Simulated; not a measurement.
# Lu2B4C3O, a composed functional: a self-consistent calculation at fixed positions

Program: an electronic-structure code (development build), plane waves with its own PAW datasets. The cell is a crystal's, with a point defect. It was generated, and needn't be a real material.

## Input

Lengths are in Å, energies in eV and positions fractional. Keys for the starting density, mixing and convergence are left out.

```yaml
crystal:
  lattice:
    - [5.315759, 0.058698, -0.057276]
    - [0.058698, 5.158184, 0.054852]
    - [-0.037104, 0.035533, 3.325556]
  atoms:
    - { symbol: Lu, position: [0.980504, 0.999684, 0.974774] }
    - { symbol: Lu, position: [0.482712, 0.500396, 0.008711] }
    - { symbol: B, position: [0.356509, 0.836344, 0.499989] }
    - { symbol: B, position: [0.125399, 0.36705, 0.490275] }
    - { symbol: B, position: [0.620189, 0.168469, 0.496121] }
    - { symbol: B, position: [0.857017, 0.622306, 0.552658] }
    - { symbol: C, position: [0.181307, 0.630013, 0.528336] }
    - { symbol: C, position: [0.339628, 0.183036, 0.521259] }
    - { symbol: O, position: [0.846325, 0.320453, 0.505697] }
    - { symbol: C, position: [0.677103, 0.846656, 0.486892] }
kpoints:
  mp_grid: { grid: [4, 4, 5], shift: [0.5, 0.5, 0.5] }
magnetization:
  spin_polarized: false
scf:
  occupations: { method: fermi_dirac }
  lower_state_search: "off"
hamiltonian:
  pseudopotentials: { kind: paw }
  xc: { exchange: r2scan, correlation: pbe }
total_charge: -2
basis:
  ecutwfc: 500
```

## Result

- Free energy: -31398.4234 eV per cell, -3139.8423 eV per atom (its zero depends on the PAW datasets)
- Energy extrapolated to zero smearing: -31398.3784 eV per cell
- Valence electrons: 82
- k-points at the start of the run: 40
- Spin: not polarised

Electrons near each atom are the smooth valence density's integral over a sphere (radii in Å: Lu 1.40, B 1.15, C 1.06, O 0.95). The spheres may overlap, only waves up to 11 Å⁻¹ are summed, and the values aren't ionic charges.

| Atom | Electrons |
|---|---|
| Lu 1 | 23.43 |
| Lu 2 | 23.63 |
| B 3 | 3.85 |
| B 4 | 4.70 |
| B 5 | 4.31 |
| B 6 | 3.96 |
| C 7 | 4.74 |
| C 8 | 4.51 |
| O 9 | 6.15 |
| C 10 | 4.39 |

Long-wave Fourier components of the smooth valence density, as its integral over the cell times exp(-iG·r), in electrons:

| h k l | d, Å | Re | Im |
|---|---|---|---|
| 1 0 0 | 5.314 | 0.92 | 1.67 |
| 0 1 0 | 5.156 | -2.15 | -2.62 |
| 1 1 0 | 3.743 | 33.5 | 3.72 |
| 1 -1 0 | 3.659 | 30.4 | 5.95 |
| 0 0 1 | 3.324 | 17.8 | 3.07 |
| 1 0 -1 | 2.847 | -1.09 | -4.97 |
| 0 1 1 | 2.822 | 1.13 | 5.36 |
| 1 0 1 | 2.791 | -1.41 | 2.90 |
| 0 1 -1 | 2.767 | 1.44 | -0.49 |
| 2 0 0 | 2.657 | 25.5 | 9.62 |
| 0 2 0 | 2.578 | 25.3 | 1.30 |
| 1 -1 -1 | 2.499 | 34.8 | 0.93 |
| 1 1 1 | 2.486 | 32.1 | 5.81 |
| 1 1 -1 | 2.486 | 32.8 | 3.07 |

This state isn't known to be the ground state.
